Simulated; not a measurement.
# Cl9Mn3Ru3, r2SCAN: a self-consistent calculation at fixed positions

Program: an electronic-structure code (development build), plane waves with its own PAW datasets. The cell is a known structure type with other elements put in, then strained and with its atoms displaced. It was generated, and needn't be a real material.

## Input

Lengths are in Å, energies in eV and positions fractional. Keys for the starting density, mixing and convergence are left out.

```yaml
crystal:
  lattice:
    - [3.340956, 5.877931, -0.075471]
    - [-3.378071, 5.899359, 0.009843]
    - [-0.094826, -3.973373, 8.508543]
  atoms:
    - { symbol: Cl, position: [0.011171, 0.021758, 0.506656] }
    - { symbol: Cl, position: [0.46866, 0.062834, 0.493784] }
    - { symbol: Cl, position: [0.035313, 0.485476, 0.494856] }
    - { symbol: Cl, position: [0.20376, 0.20533, 0.195073] }
    - { symbol: Cl, position: [0.770595, 0.205254, 0.166751] }
    - { symbol: Cl, position: [0.195608, 0.78068, 0.185049] }
    - { symbol: Mn, position: [0.12652, 0.107647, 0.358841] }
    - { symbol: Mn, position: [0.05146, 0.992006, 0.991077] }
    - { symbol: Ru, position: [0.707264, 0.738322, 0.14425] }
    - { symbol: Cl, position: [0.81826, 0.787608, 0.818994] }
    - { symbol: Cl, position: [0.233285, 0.815861, 0.823455] }
    - { symbol: Cl, position: [0.799975, 0.250989, 0.828952] }
    - { symbol: Ru, position: [0.519958, 0.480819, 0.505871] }
    - { symbol: Mn, position: [0.870201, 0.894471, 0.621878] }
    - { symbol: Ru, position: [0.302022, 0.288987, 0.85836] }
kpoints:
  mp_grid: { grid: [3, 3, 2], shift: [0.5, 0.5, 0.5] }
magnetization:
  spin_polarized: false
scf:
  occupations: { method: fermi_dirac }
  lower_state_search: "off"
hamiltonian:
  pseudopotentials: { kind: paw }
  xc: r2scan
basis:
  ecutwfc: 500
```

## Result

- Free energy: -39124.0606 eV per cell, -2608.2707 eV per atom (its zero depends on the PAW datasets)
- Energy extrapolated to zero smearing: -39123.3695 eV per cell
- Valence electrons: 156
- k-points at the start of the run: 9
- Spin: not polarised

Electrons near each atom are the smooth valence density's integral over a sphere (radii in Å: Cl 1.28, Mn 1.40, Ru 1.40). The spheres may overlap, only waves up to 11 Å⁻¹ are summed, and the values aren't ionic charges.

| Atom | Electrons |
|---|---|
| Cl 1 | 6.35 |
| Cl 2 | 6.40 |
| Cl 3 | 6.29 |
| Cl 4 | 6.40 |
| Cl 5 | 6.25 |
| Cl 6 | 6.34 |
| Mn 7 | 15.39 |
| Mn 8 | 15.13 |
| Ru 9 | 14.44 |
| Cl 10 | 6.24 |
| Cl 11 | 6.43 |
| Cl 12 | 6.26 |
| Ru 13 | 14.45 |
| Mn 14 | 14.49 |
| Ru 15 | 14.44 |

Long-wave Fourier components of the smooth valence density, as its integral over the cell times exp(-iG·r), in electrons:

| h k l | d, Å | Re | Im |
|---|---|---|---|
| 0 0 1 | 8.484 | -4.05 | -0.45 |
| 1 1 -1 | 5.751 | 24.6 | -6.88 |
| 0 1 0 | 5.723 | 29.5 | -4.64 |
| 1 0 0 | 5.638 | 24.3 | -5.10 |
| 1 0 -1 | 5.348 | 9.80 | -2.34 |
| 1 1 0 | 5.321 | 11.6 | -1.50 |
| 0 1 -1 | 5.283 | 8.64 | 7.38 |
| 1 1 -2 | 4.346 | 4.67 | 0.73 |
| 0 1 1 | 4.343 | 6.73 | 1.82 |
| 0 0 2 | 4.242 | 12.9 | 1.44 |
| 1 0 1 | 4.236 | 3.18 | -3.53 |
| 1 0 -2 | 3.885 | -34.1 | -2.76 |
| 1 1 1 | 3.830 | -30.6 | -1.14 |
| 0 1 -2 | 3.810 | -30.3 | -2.00 |

This state isn't known to be the ground state.
